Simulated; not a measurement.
# Ba4Ti2O6, PBE +U: a self-consistent calculation at fixed positions

Program: an electronic-structure code (development build), plane waves with its own PAW datasets. The cell is a known structure type with other elements put in, at an estimated volume. It was generated, and needn't be a real material.

## Input

Lengths are in Å, energies in eV and positions fractional. Keys for the starting density, mixing and convergence are left out.

```yaml
crystal:
  lattice:
    - [6.58849338, 2.01582705, 1.89537208]
    - [0.0, -4.0316541, 0.0]
    - [-6.58849338, -2.01582705, 5.68611426]
  atoms:
    - { symbol: Ba, position: [0.03085, 0.3539, 0.32305] }
    - { symbol: Ba, position: [0.53085, 0.3539, 0.82305] }
    - { symbol: Ba, position: [0.46915, 0.6461, 0.17695] }
    - { symbol: Ba, position: [0.96915, 0.6461, 0.67695] }
    - { symbol: Ti, position: [0.0, 0.0, 0.0] }
    - { symbol: Ti, position: [0.5, 0.0, 0.5] }
    - { symbol: O, position: [0.0, 0.5, 0.0] }
    - { symbol: O, position: [0.5, 0.5, 0.5] }
    - { symbol: O, position: [0.22785, 0.1519, 0.92405] }
    - { symbol: O, position: [0.72785, 0.1519, 0.42405] }
    - { symbol: O, position: [0.27215, 0.8481, 0.57595] }
    - { symbol: O, position: [0.77215, 0.8481, 0.07595] }
kpoints:
  mp_grid: { grid: [3, 5, 3], shift: [0.0, 0.0, 0.0] }
magnetization:
  spin_polarized: true
scf:
  occupations: { method: fermi_dirac }
hamiltonian:
  pseudopotentials: { kind: paw }
  xc: pbe
  hubbard:
    projectors: all-electron-ortho-atomic
    sites: [{ species: Ti, l: d, u_eff: 5.2 }, { species: O, l: p, u_eff: 0.0 }]
    v: [{ species: [Ti, O], l: [d, p], v: 1.45, r_cut: 2.402 }]
basis:
  ecutwfc: 420
```

## Result

- Free energy: -32212.4482 eV per cell, -2684.3707 eV per atom (its zero depends on the PAW datasets)
- Energy extrapolated to zero smearing: -32212.4407 eV per cell
- Valence electrons: 100
- k-points at the start of the run: 23
- Spin: collinear, with every site's spin moment under 0.01 μB

Electrons near each atom are the smooth valence density's integral over a sphere (radii in Å: Ba 1.40, Ti 1.40, O 0.95). The spheres may overlap, only waves up to 11 Å⁻¹ are summed, and the values aren't ionic charges.

| Atom | Electrons |
|---|---|
| Ba 1 | 7.48 |
| Ba 2 | 7.48 |
| Ba 3 | 7.48 |
| Ba 4 | 7.48 |
| Ti 5 | 11.39 |
| Ti 6 | 11.39 |
| O 7 | 5.74 |
| O 8 | 5.74 |
| O 9 | 5.67 |
| O 10 | 5.67 |
| O 11 | 5.67 |
| O 12 | 5.67 |

Long-wave Fourier components of the smooth valence density, as its integral over the cell times exp(-iG·r), in electrons:

| h k l | d, Å | Re | Im |
|---|---|---|---|
| 1 0 -1 | 6.588 | 16.9 | 0.00 |
| 0 1 0 | 3.855 | 6.68 | 0.00 |
| 1 -1 -1 | 3.855 | 6.68 | 0.00 |
| 1 0 1 | 3.643 | 26.6 | 0.00 |
| 0 0 2 | 3.643 | 26.6 | 0.00 |
| 2 0 -2 | 3.294 | -3.94 | 0.00 |
| 1 1 -1 | 2.970 | 0.65 | 0.00 |
| 2 -1 -2 | 2.970 | 0.65 | 0.00 |
| 2 0 0 | 2.870 | 17.3 | 0.00 |
| 1 0 -3 | 2.870 | 17.3 | 0.00 |
| 0 1 2 | 2.762 | 33.8 | 0.00 |
| 1 -1 1 | 2.762 | 33.8 | 0.00 |
| 1 1 1 | 2.547 | -3.61 | 0.00 |
| 2 -1 0 | 2.547 | -3.60 | 0.00 |

This state isn't known to be the ground state.
